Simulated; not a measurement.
# PdHgCl6Cs2, PBEsol: a self-consistent calculation at fixed positions

Program: an electronic-structure code (development build), plane waves with its own PAW datasets. The cell is strained, with displaced atoms. It was generated, and needn't be a real material.

## Input

Lengths are in Å, energies in eV and positions fractional. Keys for the starting density, mixing and convergence are left out.

```yaml
crystal:
  lattice:
    - [-0.009786, 7.44652, -0.022329]
    - [7.464781, -0.009786, -0.010236]
    - [3.734986, 3.734702, -5.455172]
  atoms:
    - { symbol: Pd, position: [0.994567, 0.976025, 0.013015] }
    - { symbol: Hg, position: [0.518262, 0.493597, 0.974645] }
    - { symbol: Cl, position: [0.308484, 0.299209, 0.405294] }
    - { symbol: Cl, position: [0.727884, 0.717821, 0.580884] }
    - { symbol: Cs, position: [0.774717, 0.257738, 0.479624] }
    - { symbol: Cs, position: [0.265306, 0.700958, 0.516596] }
    - { symbol: Cl, position: [0.23026, 0.211983, 0.989849] }
    - { symbol: Cl, position: [0.233356, 0.805822, 0.984658] }
    - { symbol: Cl, position: [0.75549, 0.774469, 0.007243] }
    - { symbol: Cl, position: [0.779827, 0.228007, 0.01543] }
kpoints:
  mp_grid: { grid: [3, 3, 4], shift: [0.0, 0.0, 0.5] }
magnetization:
  spin_polarized: false
scf:
  occupations: { method: methfessel_paxton, width: 0.2244 }
  lower_state_search: "off"
hamiltonian:
  pseudopotentials: { kind: paw }
  xc: pbesol
basis:
  ecutwfc: 420
```

## Result

- Free energy: -38122.3068 eV per cell, -3812.2307 eV per atom (its zero depends on the PAW datasets)
- Energy extrapolated to zero smearing: -38122.3068 eV per cell
- Valence electrons: 98
- k-points at the start of the run: 18
- Spin: not polarised

Electrons near each atom are the smooth valence density's integral over a sphere (radii in Å: Pd 1.40, Hg 1.40, Cl 1.28, Cs 1.40). The spheres may overlap, only waves up to 11 Å⁻¹ are summed, and the values aren't ionic charges.

| Atom | Electrons |
|---|---|
| Pd 1 | 17.37 |
| Hg 2 | 18.75 |
| Cl 3 | 6.20 |
| Cl 4 | 6.34 |
| Cs 5 | 6.67 |
| Cs 6 | 6.67 |
| Cl 7 | 6.20 |
| Cl 8 | 6.29 |
| Cl 9 | 6.20 |
| Cl 10 | 6.18 |

Long-wave Fourier components of the smooth valence density, as its integral over the cell times exp(-iG·r), in electrons:

| h k l | d, Å | Re | Im |
|---|---|---|---|
| 0 1 1 | 6.163 | 0.85 | -2.22 |
| 1 0 1 | 6.162 | 0.60 | -1.38 |
| 0 1 0 | 6.147 | -1.81 | 1.31 |
| 1 0 0 | 6.127 | -1.31 | 2.80 |
| 0 0 1 | 5.439 | 33.1 | 0.93 |
| 1 -1 0 | 5.279 | 32.3 | -2.69 |
| 1 1 1 | 5.265 | 31.6 | -1.28 |
| 1 1 2 | 3.795 | 29.3 | 2.43 |
| 1 -1 1 | 3.792 | 29.1 | -4.91 |
| 1 -1 -1 | 3.784 | 28.1 | -7.10 |
| 1 1 0 | 3.771 | 28.5 | 0.65 |
| 0 2 1 | 3.732 | 27.7 | 9.02 |
| 2 0 1 | 3.723 | 27.7 | -5.03 |
| 1 0 2 | 3.268 | 7.73 | -4.32 |

This state isn't known to be the ground state.
